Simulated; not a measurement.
# FeSnCu2S4, r2SCAN: a self-consistent calculation at fixed positions

Program: an electronic-structure code (development build), plane waves with its own PAW datasets. The cell is a slab in vacuum. It was generated, and needn't be a real material.

## Input

Lengths are in Å, energies in eV and positions fractional. Keys for the starting density, mixing and convergence are left out.

```yaml
crystal:
  lattice:
    - [5.559247, 0.0, 0.0]
    - [2.78163, 6.141731, 0.0]
    - [0.0, 0.0, 13.92981]
  atoms:
    - { symbol: Fe, position: [0.862644, 0.171807, 0.180183] }
    - { symbol: Sn, position: [0.322437, 0.371117, 0.325265] }
    - { symbol: Cu, position: [0.502614, 0.79257, 0.235822] }
    - { symbol: Cu, position: [0.252572, 0.528664, 0.07406] }
    - { symbol: S, position: [0.235007, 0.106371, 0.294116] }
    - { symbol: S, position: [0.094712, 0.279429, 0.025527] }
    - { symbol: S, position: [0.834168, 0.884707, 0.115932] }
    - { symbol: S, position: [0.542057, 0.48394, 0.199329] }
kpoints:
  mp_grid: { grid: [4, 3, 1], shift: [0.0, 0.5, 0.0] }
magnetization:
  spin_polarized: false
scf:
  occupations: { method: methfessel_paxton, width: 0.0278 }
  lower_state_search: "off"
hamiltonian:
  pseudopotentials: { kind: paw }
  xc: r2scan
basis:
  ecutwfc: 500
```

## Result

- Free energy: -27405.3931 eV per cell, -3425.6741 eV per atom (its zero depends on the PAW datasets)
- Energy extrapolated to zero smearing: -27405.3933 eV per cell
- Valence electrons: 92
- k-points at the start of the run: 7
- Spin: not polarised

Electrons near each atom are the smooth valence density's integral over a sphere (radii in Å: Fe 1.40, Sn 1.40, Cu 1.40, S 1.32). The spheres may overlap, only waves up to 11 Å⁻¹ are summed, and the values aren't ionic charges.

| Atom | Electrons |
|---|---|
| Fe 1 | 15.56 |
| Sn 2 | 12.49 |
| Cu 3 | 18.66 |
| Cu 4 | 18.28 |
| S 5 | 5.69 |
| S 6 | 5.02 |
| S 7 | 5.17 |
| S 8 | 5.72 |

Long-wave Fourier components of the smooth valence density, as the integral over the cell of the density times exp(-iG·r), in electrons:

| h k l | d, Å | Re | Im |
|---|---|---|---|
| 0 0 1 | 13.930 | 29.2 | -69.0 |
| 0 0 2 | 6.965 | -26.5 | -26.1 |
| 0 1 0 | 6.142 | -12.1 | -6.47 |
| 0 1 1 | 5.620 | -11.6 | 3.74 |
| 0 1 -1 | 5.620 | -6.32 | -1.71 |
| 1 1 0 | 5.065 | 6.14 | 4.38 |
| 1 0 0 | 5.064 | -11.0 | -18.2 |
| 1 1 1 | 4.760 | 3.92 | 2.02 |
| 1 1 -1 | 4.760 | 12.2 | 14.6 |
| 1 0 1 | 4.759 | 0.40 | 10.6 |
| 1 0 -1 | 4.759 | 15.6 | -18.6 |
| 0 0 3 | 4.643 | -3.18 | 4.50 |
| 0 1 2 | 4.606 | -8.87 | -0.23 |
| 0 1 -2 | 4.606 | -18.6 | -5.89 |

This state isn't known to be the ground state. Spin polarisation was switched off, and a magnetic state may lie much lower.
